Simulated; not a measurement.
# Mn2Sn2Rh2, a composed functional: a self-consistent calculation at fixed positions

Program: an electronic-structure code (development build), plane waves with its own PAW datasets. The cell is a slab in vacuum. It was generated, and needn't be a real material.

## Input

Lengths are in Å, energies in eV and positions fractional. Keys for the starting density, mixing and convergence are left out.

```yaml
crystal:
  lattice:
    - [4.219774, 0.0, 0.0]
    - [-2.086032, -3.686868, 0.0]
    - [0.0, 0.0, 22.28569006]
  atoms:
    - { symbol: Mn, position: [0.107641, 0.911056, 0.38141067], spin: -2.84 }
    - { symbol: Mn, position: [0.416164, 0.510318, 0.53063545], spin: 2.84 }
    - { symbol: Sn, position: [0.438087, 0.545768, 0.41061323], spin: 0.6 }
    - { symbol: Sn, position: [0.747431, 0.163639, 0.57745961], spin: 0.6 }
    - { symbol: Rh, position: [0.773627, 0.208536, 0.4502112], spin: -1.0 }
    - { symbol: Rh, position: [0.117837, 0.825017, 0.61858933], spin: -1.93 }
kpoints:
  mp_grid: { grid: [5, 5, 1], shift: [0.0, 0.0, 0.0] }
magnetization:
  spin_polarized: true
scf:
  occupations: { method: gaussian, width: 0.0118 }
  lower_state_search: "off"
hamiltonian:
  pseudopotentials: { kind: paw }
  xc: { exchange: r2scan, correlation: pbe }
efield:
  axis: 3
  dipole_correction: true
  amplitude: -0.18
basis:
  ecutwfc: 500
```

## Result

- Free energy: -32710.5580 eV per cell, -5451.7597 eV per atom (its zero depends on the PAW datasets)
- Valence electrons: 92
- Spin: collinear
- Total spin moment of the cell: about 0.3 μB

Electrons near each atom are the smooth valence density's integral over a sphere (radii in Å: Mn 1.40, Sn 1.40, Rh 1.40). The spheres may overlap, only waves up to 11 Å⁻¹ are summed, and the values aren't ionic charges. The spin moments are the program's own, from other spheres that don't overlap.

| Atom | Electrons | Spin moment, μB |
|---|---|---|
| Mn 1 | 14.21 | -3.90 |
| Mn 2 | 14.09 | 4.06 |
| Sn 3 | 12.74 | 0.05 |
| Sn 4 | 12.54 | -0.06 |
| Rh 5 | 16.35 | 0.04 |
| Rh 6 | 16.17 | 0.33 |

Long-wave Fourier components of the smooth valence density, as its integral over the cell times exp(-iG·r), in electrons:

| h k l | d, Å | Re | Im |
|---|---|---|---|
| 0 0 1 | 22.286 | -77.9 | -1.86 |
| 0 0 2 | 11.143 | 42.6 | 3.26 |
| 0 0 3 | 7.429 | -2.70 | -3.73 |
| 0 0 4 | 5.571 | -25.1 | 2.89 |
| 0 0 5 | 4.457 | 32.9 | -0.76 |
| 0 0 6 | 3.714 | -23.8 | -2.07 |
| 0 1 0 | 3.687 | 2.83 | 0.39 |
| 1 0 0 | 3.673 | 0.98 | -3.12 |
| 1 -1 0 | 3.652 | -2.19 | -0.64 |
| 0 1 1 | 3.637 | -1.71 | 4.17 |
| 0 1 -1 | 3.637 | 2.27 | 1.74 |
| 1 0 1 | 3.624 | 1.62 | 2.39 |
| 1 0 -1 | 3.624 | 2.87 | -2.16 |
| 1 -1 1 | 3.604 | 4.07 | -10.6 |

This state isn't known to be the ground state.
